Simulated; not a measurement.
# Mn10Si6, PBE: a self-consistent calculation at fixed positions

Program: an electronic-structure code (development build), plane waves with its own PAW datasets. The cell matches entry 7222429 of the Crystallography Open Database, at 1.025 times its volume per atom.

## Input

Lengths are in Å, energies in eV and positions fractional. Keys for the starting density, mixing and convergence are left out.

```yaml
crystal:
  lattice:
    - [3.480693, 5.997272, 0.0]
    - [3.480693, -5.997272, 0.0]
    - [0.0, 0.0, -4.835791]
  atoms:
    - { symbol: Mn, position: [0.33249, 0.66751, 0.0] }
    - { symbol: Mn, position: [0.66751, 0.33249, 0.5] }
    - { symbol: Mn, position: [0.66751, 0.33249, 0.0] }
    - { symbol: Mn, position: [0.33249, 0.66751, 0.5] }
    - { symbol: Mn, position: [0.7621, 0.7621, 0.75] }
    - { symbol: Mn, position: [0.2379, 0.2379, 0.25] }
    - { symbol: Mn, position: [0.23431, 0.99989, 0.75] }
    - { symbol: Mn, position: [0.76569, 0.00011, 0.25] }
    - { symbol: Mn, position: [0.99989, 0.23431, 0.75] }
    - { symbol: Mn, position: [0.00011, 0.76569, 0.25] }
    - { symbol: Si, position: [0.5991, 0.5991, 0.25] }
    - { symbol: Si, position: [0.4009, 0.4009, 0.75] }
    - { symbol: Si, position: [0.00095, 0.40057, 0.25] }
    - { symbol: Si, position: [0.99905, 0.59943, 0.75] }
    - { symbol: Si, position: [0.40057, 0.00095, 0.25] }
    - { symbol: Si, position: [0.59943, 0.99905, 0.75] }
kpoints:
  mp_grid: { grid: [3, 3, 4], shift: [0.5, 0.5, 0.0] }
magnetization:
  spin_polarized: false
scf:
  occupations: { method: fermi_dirac }
  lower_state_search: "off"
hamiltonian:
  pseudopotentials: { kind: paw }
  xc: pbe
basis:
  ecutwfc: 420
```

## Result

- Free energy: -42806.9738 eV per cell, -2675.4359 eV per atom (its zero depends on the PAW datasets)
- Energy extrapolated to zero smearing: -42806.5748 eV per cell
- Valence electrons: 174
- k-points at the start of the run: 12
- Spin: not polarised

Electrons near each atom are the smooth valence density's integral over a sphere (radii in Å: Mn 1.40, Si 1.40). The spheres may overlap, only waves up to 11 Å⁻¹ are summed, and the values aren't ionic charges.

| Atom | Electrons |
|---|---|
| Mn 1 | 15.12 |
| Mn 2 | 15.12 |
| Mn 3 | 15.12 |
| Mn 4 | 15.12 |
| Mn 5 | 14.60 |
| Mn 6 | 14.60 |
| Mn 7 | 14.58 |
| Mn 8 | 14.58 |
| Mn 9 | 14.58 |
| Mn 10 | 14.58 |
| Si 11 | 3.86 |
| Si 12 | 3.86 |
| Si 13 | 3.87 |
| Si 14 | 3.87 |
| Si 15 | 3.87 |
| Si 16 | 3.87 |

Long-wave Fourier components of the smooth valence density, as the integral over the cell of the density times exp(-iG·r), in electrons:

| h k l | d, Å | Re | Im |
|---|---|---|---|
| 1 0 0 | 6.021 | 1.35 | 0.00 |
| 0 1 0 | 6.021 | 1.35 | 0.00 |
| 1 -1 0 | 5.997 | 1.23 | 0.00 |
| 0 1 1 | 3.770 | -0.10 | 0.00 |
| 0 1 -1 | 3.770 | 0.10 | 0.00 |
| 1 0 1 | 3.770 | -0.10 | 0.00 |
| 1 0 -1 | 3.770 | 0.10 | 0.00 |
| 1 1 0 | 3.481 | 23.5 | 0.00 |
| 2 -1 0 | 3.467 | 23.1 | 0.00 |
| 1 -2 0 | 3.467 | 23.1 | 0.00 |
| 2 0 0 | 3.010 | -38.0 | 0.00 |
| 0 2 0 | 3.010 | -38.0 | 0.00 |
| 2 -2 0 | 2.999 | -36.7 | 0.00 |
| 1 1 1 | 2.825 | 33.0 | 0.00 |

This state isn't known to be the ground state. Spin polarisation was switched off, and a magnetic state may lie much lower.
